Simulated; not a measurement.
# CaMg2Bi2, HSE06: a self-consistent calculation at fixed positions

Program: an electronic-structure code (development build), plane waves with its own PAW datasets. The cell matches entry 4326718 of the Crystallography Open Database, at 0.983 times its volume per atom.

## Input

Lengths are in Å, energies in eV and positions fractional. Keys for the starting density, mixing and convergence are left out.

```yaml
crystal:
  lattice:
    - [4.696936, 0.0, 0.0]
    - [-2.348468, 4.067668, 0.0]
    - [0.0, 0.0, 7.60801]
  atoms:
    - { symbol: Ca, position: [0.0, 0.0, 0.0] }
    - { symbol: Mg, position: [0.3333, 0.6667, 0.6301] }
    - { symbol: Mg, position: [0.6667, 0.3333, 0.3699] }
    - { symbol: Bi, position: [0.3333, 0.6667, 0.2413] }
    - { symbol: Bi, position: [0.6667, 0.3333, 0.7587] }
kpoints:
  mp_grid: { grid: [3, 3, 1], shift: [0, 0, 0] }
magnetization:
  spin_polarized: false
scf:
  occupations: { method: cold, width: 0.0881 }
hamiltonian:
  pseudopotentials: { kind: paw }
  xc: hse06
basis:
  ecutwfc: 420
```

## Result

The hybrid ran on the mesh above. Its free energy and density were then corrected to a 5×5×3 mesh, by adding the change that a PBE run showed between the two meshes.

- Free energy: -30469.7664 eV per cell, -6093.9533 eV per atom (its zero depends on the PAW datasets)
- Valence electrons: 60
- k-points at the start of the run: 4
- Spin: not polarised

Electrons near each atom are the smooth valence density's integral over a sphere (radii in Å: Ca 1.40, Mg 1.40, Bi 1.40). The spheres may overlap, only waves up to 11 Å⁻¹ are summed, and the values aren't ionic charges.

| Atom | Electrons |
|---|---|
| Ca 1 | 8.34 |
| Mg 2 | 8.89 |
| Mg 3 | 8.89 |
| Bi 4 | 13.09 |
| Bi 5 | 13.09 |

Long-wave Fourier components of the smooth valence density, as its integral over the cell times exp(-iG·r), in electrons:

| h k l | d, Å | Re | Im |
|---|---|---|---|
| 0 0 1 | 7.608 | -2.37 | 0.00 |
| 0 1 0 | 4.068 | -11.5 | 0.00 |
| 1 0 0 | 4.068 | -11.5 | 0.00 |
| 1 -1 0 | 4.068 | -11.5 | 0.00 |
| 0 0 2 | 3.804 | -14.2 | 0.00 |
| 0 1 1 | 3.587 | 17.8 | 0.00 |
| 0 1 -1 | 3.587 | 4.21 | 0.00 |
| 1 0 1 | 3.587 | 4.21 | 0.00 |
| 1 0 -1 | 3.587 | 17.8 | 0.00 |
| 1 -1 1 | 3.587 | 17.8 | 0.00 |
| 1 -1 -1 | 3.587 | 4.22 | 0.00 |
| 0 1 2 | 2.778 | 25.9 | 0.00 |
| 0 1 -2 | 2.778 | -0.32 | 0.00 |
| 1 0 2 | 2.778 | -0.32 | 0.00 |

This state isn't known to be the ground state.
